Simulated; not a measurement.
# SeIn2, r2SCAN: a self-consistent calculation at fixed positions

Program: an electronic-structure code (development build), plane waves with its own PAW datasets. The cell is a known structure type with other elements put in, then strained and with its atoms displaced. It was generated, and needn't be a real material.

## Input

Lengths are in Å, energies in eV and positions fractional. Keys for the starting density, mixing and convergence are left out.

```yaml
crystal:
  lattice:
    - [-0.019701, 3.290675, 3.276409]
    - [3.2784, -0.014632, 3.27134]
    - [3.293848, 3.301054, -0.03008]
  atoms:
    - { symbol: Se, position: [0.903719, 0.038566, 0.045289] }
    - { symbol: In, position: [0.284777, 0.240744, 0.313347] }
    - { symbol: In, position: [0.816525, 0.788779, 0.733235] }
kpoints:
  mp_grid: { grid: [5, 5, 5], shift: [0.5, 0.0, 0.5] }
magnetization:
  spin_polarized: false
scf:
  occupations: { method: fermi_dirac, width: 0.0258 }
  lower_state_search: "off"
hamiltonian:
  pseudopotentials: { kind: paw }
  xc: r2scan
basis:
  ecutwfc: 500
```

## Result

- Free energy: -16700.1754 eV per cell, -5566.7251 eV per atom (its zero depends on the PAW datasets)
- Energy extrapolated to zero smearing: -16700.1743 eV per cell
- Valence electrons: 42
- k-points at the start of the run: 63
- Spin: not polarised

Electrons near each atom are the smooth valence density's integral over a sphere (radii in Å: Se 1.40, In 1.40). The spheres may overlap, only waves up to 11 Å⁻¹ are summed, and the values aren't ionic charges.

| Atom | Electrons |
|---|---|
| Se 1 | 15.29 |
| In 2 | 11.60 |
| In 3 | 11.56 |

Long-wave Fourier components of the smooth valence density, as its integral over the cell times exp(-iG·r), in electrons:

| h k l | d, Å | Re | Im |
|---|---|---|---|
| 0 0 1 | 3.827 | 7.45 | -2.83 |
| 1 0 0 | 3.811 | 11.9 | 6.48 |
| 0 1 0 | 3.804 | 14.7 | -3.22 |
| 1 1 1 | 3.781 | 12.3 | 0.95 |
| 1 0 1 | 3.303 | -3.51 | 10.8 |
| 0 1 1 | 3.296 | -5.81 | -1.94 |
| 1 1 0 | 3.289 | -3.73 | 10.3 |
| 1 0 -1 | 2.341 | 16.5 | 5.21 |
| 0 1 -1 | 2.339 | 19.8 | 0.96 |
| 1 -1 0 | 2.335 | 17.3 | 4.19 |
| 1 1 2 | 2.332 | 17.5 | -9.12 |
| 2 1 1 | 2.322 | 14.3 | -3.11 |
| 1 2 1 | 2.316 | 18.0 | -8.36 |
| 1 0 2 | 1.996 | 10.8 | -1.83 |

This state isn't known to be the ground state.
